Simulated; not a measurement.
# K6B2Sn4, a composed functional: a self-consistent calculation at fixed positions

Program: an electronic-structure code (development build), plane waves with its own PAW datasets. The cell is a known structure type with other elements put in, at an estimated volume. It was generated, and needn't be a real material.

## Input

Lengths are in Å, energies in eV and positions fractional. Keys for the starting density, mixing and convergence are left out.

```yaml
crystal:
  lattice:
    - [4.871726, 4.628192, 0.0]
    - [4.871726, -4.628192, 0.0]
    - [3.359285, 0.0, -8.758085]
  atoms:
    - { symbol: K, position: [0.15584, 0.25552, 0.51826] }
    - { symbol: K, position: [0.74448, 0.84416, 0.98174] }
    - { symbol: K, position: [0.84416, 0.74448, 0.48174] }
    - { symbol: K, position: [0.25552, 0.15584, 0.01826] }
    - { symbol: B, position: [0.71851, 0.28149, 0.75] }
    - { symbol: B, position: [0.28149, 0.71851, 0.25] }
    - { symbol: K, position: [0.34576, 0.65424, 0.75] }
    - { symbol: K, position: [0.65424, 0.34576, 0.25] }
    - { symbol: Sn, position: [0.59556, 0.15006, 0.64501] }
    - { symbol: Sn, position: [0.84994, 0.40444, 0.85499] }
    - { symbol: Sn, position: [0.40444, 0.84994, 0.35499] }
    - { symbol: Sn, position: [0.15006, 0.59556, 0.14501] }
kpoints:
  mp_grid: { grid: [3, 3, 2], shift: [0.0, 0.0, 0.0] }
magnetization:
  spin_polarized: false
scf:
  occupations: { method: fermi_dirac }
  lower_state_search: "off"
hamiltonian:
  pseudopotentials: { kind: paw }
  xc: { exchange: r2scan, correlation: pbe }
basis:
  ecutwfc: 500
```

## Result

- Free energy: -33715.9062 eV per cell, -2809.6589 eV per atom (its zero depends on the PAW datasets)
- Energy extrapolated to zero smearing: -33715.7909 eV per cell
- Valence electrons: 116
- k-points at the start of the run: 8
- Spin: not polarised

Electrons near each atom are the smooth valence density's integral over a sphere (radii in Å: K 1.40, B 1.15, Sn 1.40). The spheres may overlap, only waves up to 11 Å⁻¹ are summed, and the values aren't ionic charges.

| Atom | Electrons |
|---|---|
| K 1 | 7.85 |
| K 2 | 7.85 |
| K 3 | 7.85 |
| K 4 | 7.85 |
| B 5 | 3.37 |
| B 6 | 3.37 |
| K 7 | 7.85 |
| K 8 | 7.85 |
| Sn 9 | 12.64 |
| Sn 10 | 12.64 |
| Sn 11 | 12.64 |
| Sn 12 | 12.64 |

Long-wave Fourier components of the smooth valence density, as its integral over the cell times exp(-iG·r), in electrons:

| h k l | d, Å | Re | Im |
|---|---|---|---|
| 0 1 0 | 6.488 | -7.63 | 0.00 |
| 1 0 0 | 6.488 | -7.63 | 0.00 |
| 0 1 1 | 5.997 | 7.01 | 0.00 |
| 1 0 1 | 5.997 | -7.01 | 0.00 |
| 0 1 -1 | 4.674 | -28.8 | 0.00 |
| 1 0 -1 | 4.674 | 28.8 | 0.00 |
| 1 -1 0 | 4.628 | -28.7 | 0.00 |
| 1 1 0 | 4.549 | -6.30 | 0.00 |
| 0 0 2 | 4.379 | -2.43 | 0.00 |
| 0 1 2 | 4.155 | 5.48 | 0.00 |
| 1 0 2 | 4.155 | 5.48 | 0.00 |
| 1 -1 1 | 4.092 | -0.97 | 0.00 |
| 1 -1 -1 | 4.092 | 0.97 | 0.00 |
| 1 1 2 | 3.937 | -0.86 | 0.00 |

This state isn't known to be the ground state.
